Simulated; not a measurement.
# MgZn2Ce, PBE: a self-consistent calculation at fixed positions

Program: an electronic-structure code (development build), plane waves with its own PAW datasets. The cell is a crystal's, with a point defect. It was generated, and needn't be a real material.

## Input

Lengths are in Å, energies in eV and positions fractional. Keys for the starting density, mixing and convergence are left out.

```yaml
crystal:
  lattice:
    - [-0.011841, 3.397657, 3.616621]
    - [3.407344, -0.063006, 3.667786]
    - [3.405124, 3.446603, -0.060787]
  atoms:
    - { symbol: Mg, position: [0.906763, 0.009784, 0.99944] }
    - { symbol: Zn, position: [0.217859, 0.271337, 0.239507] }
    - { symbol: Zn, position: [0.726533, 0.695919, 0.80705] }
    - { symbol: Ce, position: [0.528963, 0.483448, 0.528044] }
kpoints:
  mp_grid: { grid: [5, 5, 5], shift: [0.5, 0.0, 0.5] }
magnetization:
  spin_polarized: false
scf:
  occupations: { method: fermi_dirac }
  lower_state_search: "off"
hamiltonian:
  pseudopotentials: { kind: paw }
  xc: pbe
basis:
  ecutwfc: 420
```

## Result

- Free energy: -15137.8617 eV per cell, -3784.4654 eV per atom (its zero depends on the PAW datasets)
- Energy extrapolated to zero smearing: -15137.7510 eV per cell
- Valence electrons: 46
- k-points at the start of the run: 63
- Spin: not polarised

Electrons near each atom are the smooth valence density's integral over a sphere (radii in Å: Mg 1.40, Zn 1.40, Ce 1.40). The spheres may overlap, only waves up to 11 Å⁻¹ are summed, and the values aren't ionic charges.

| Atom | Electrons |
|---|---|
| Mg 1 | 8.96 |
| Zn 2 | 11.24 |
| Zn 3 | 11.25 |
| Ce 4 | 9.41 |

Long-wave Fourier components of the smooth valence density, as its integral over the cell times exp(-iG·r), in electrons:

| h k l | d, Å | Re | Im |
|---|---|---|---|
| 0 1 0 | 4.093 | -3.40 | -1.70 |
| 0 0 1 | 4.089 | 5.31 | 0.66 |
| 1 0 0 | 4.018 | 0.53 | 5.79 |
| 1 1 1 | 3.999 | 0.35 | 5.76 |
| 1 1 0 | 3.671 | -4.80 | -1.65 |
| 1 0 1 | 3.452 | -6.17 | 1.69 |
| 0 1 1 | 3.412 | -5.05 | -0.05 |
| 0 1 -1 | 2.555 | 23.0 | 3.85 |
| 1 0 -1 | 2.503 | 22.5 | 8.23 |
| 1 2 1 | 2.496 | 23.0 | 5.82 |
| 2 1 1 | 2.476 | 19.8 | 9.02 |
| 1 -1 0 | 2.432 | 22.1 | 4.04 |
| 1 1 2 | 2.422 | 22.4 | 1.86 |
| 1 1 -1 | 2.206 | -2.10 | 0.52 |

This state isn't known to be the ground state.
